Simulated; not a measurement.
# P6Zn6Pr2, r2SCAN: a self-consistent calculation at fixed positions

Program: an electronic-structure code (development build), plane waves with its own PAW datasets. The cell is strained, with displaced atoms. It was generated, and needn't be a real material.

## Input

Lengths are in Å, energies in eV and positions fractional. Keys for the starting density, mixing and convergence are left out.

```yaml
crystal:
  lattice:
    - [2.002, 3.51529, -0.005652]
    - [-2.018518, 3.524827, -0.004905]
    - [-0.003687, -0.030102, 20.236466]
  atoms:
    - { symbol: P, position: [0.350323, 0.294492, 0.588034] }
    - { symbol: P, position: [0.682402, 0.635746, 0.081571] }
    - { symbol: P, position: [0.347151, 0.325111, 0.911644] }
    - { symbol: P, position: [0.663854, 0.649549, 0.418435] }
    - { symbol: Zn, position: [0.336507, 0.343497, 0.130337] }
    - { symbol: Zn, position: [0.627073, 0.72018, 0.62973] }
    - { symbol: Zn, position: [0.296228, 0.359861, 0.3668] }
    - { symbol: Zn, position: [0.681305, 0.677055, 0.873609] }
    - { symbol: Zn, position: [0.320923, 0.362871, 0.741287] }
    - { symbol: Zn, position: [0.669152, 0.658147, 0.251521] }
    - { symbol: P, position: [0.335666, 0.295121, 0.246242] }
    - { symbol: P, position: [0.659984, 0.685583, 0.75316] }
    - { symbol: Pr, position: [0.018357, 0.955178, 0.000366] }
    - { symbol: Pr, position: [0.978816, 0.993315, 0.499476] }
kpoints:
  mp_grid: { grid: [5, 5, 1], shift: [0.0, 0.0, 0.5] }
magnetization:
  spin_polarized: false
scf:
  occupations: { method: fermi_dirac }
  lower_state_search: standard
hamiltonian:
  pseudopotentials: { kind: paw }
  xc: r2scan
basis:
  ecutwfc: 500
```

## Result

- Free energy: -38413.4185 eV per cell, -2743.8156 eV per atom (its zero depends on the PAW datasets)
- Energy extrapolated to zero smearing: -38413.1066 eV per cell
- Valence electrons: 128
- k-points at the start of the run: 13
- Spin: not polarised

Electrons near each atom are the smooth valence density's integral over a sphere (radii in Å: P 1.39, Zn 1.40, Pr 1.40). The spheres may overlap, only waves up to 11 Å⁻¹ are summed, and the values aren't ionic charges.

| Atom | Electrons |
|---|---|
| P 1 | 4.71 |
| P 2 | 4.65 |
| P 3 | 4.65 |
| P 4 | 4.63 |
| Zn 5 | 11.24 |
| Zn 6 | 11.33 |
| Zn 7 | 11.16 |
| Zn 8 | 11.30 |
| Zn 9 | 11.37 |
| Zn 10 | 11.37 |
| P 11 | 4.77 |
| P 12 | 4.68 |
| Pr 13 | 10.42 |
| Pr 14 | 10.43 |

Long-wave Fourier components of the smooth valence density, as its integral over the cell times exp(-iG·r), in electrons:

| h k l | d, Å | Re | Im |
|---|---|---|---|
| 0 0 1 | 20.236 | -0.21 | -0.10 |
| 0 0 2 | 10.118 | -2.44 | -1.05 |
| 0 0 3 | 6.745 | 2.35 | 1.07 |
| 0 0 4 | 5.059 | -2.29 | 2.05 |
| 0 0 5 | 4.047 | -3.92 | -0.30 |
| 1 1 0 | 3.520 | -22.1 | 3.25 |
| 0 1 0 | 3.498 | -20.6 | 4.51 |
| 1 0 0 | 3.484 | -19.9 | -1.53 |
| 1 1 -1 | 3.470 | -4.41 | 1.41 |
| 1 1 1 | 3.466 | 5.88 | -0.41 |
| 0 1 -1 | 3.448 | 7.08 | -2.10 |
| 0 1 1 | 3.447 | -10.5 | 4.22 |
| 1 0 -1 | 3.435 | 7.19 | 2.51 |
| 1 0 1 | 3.433 | -5.83 | -1.31 |

This state isn't known to be the ground state.
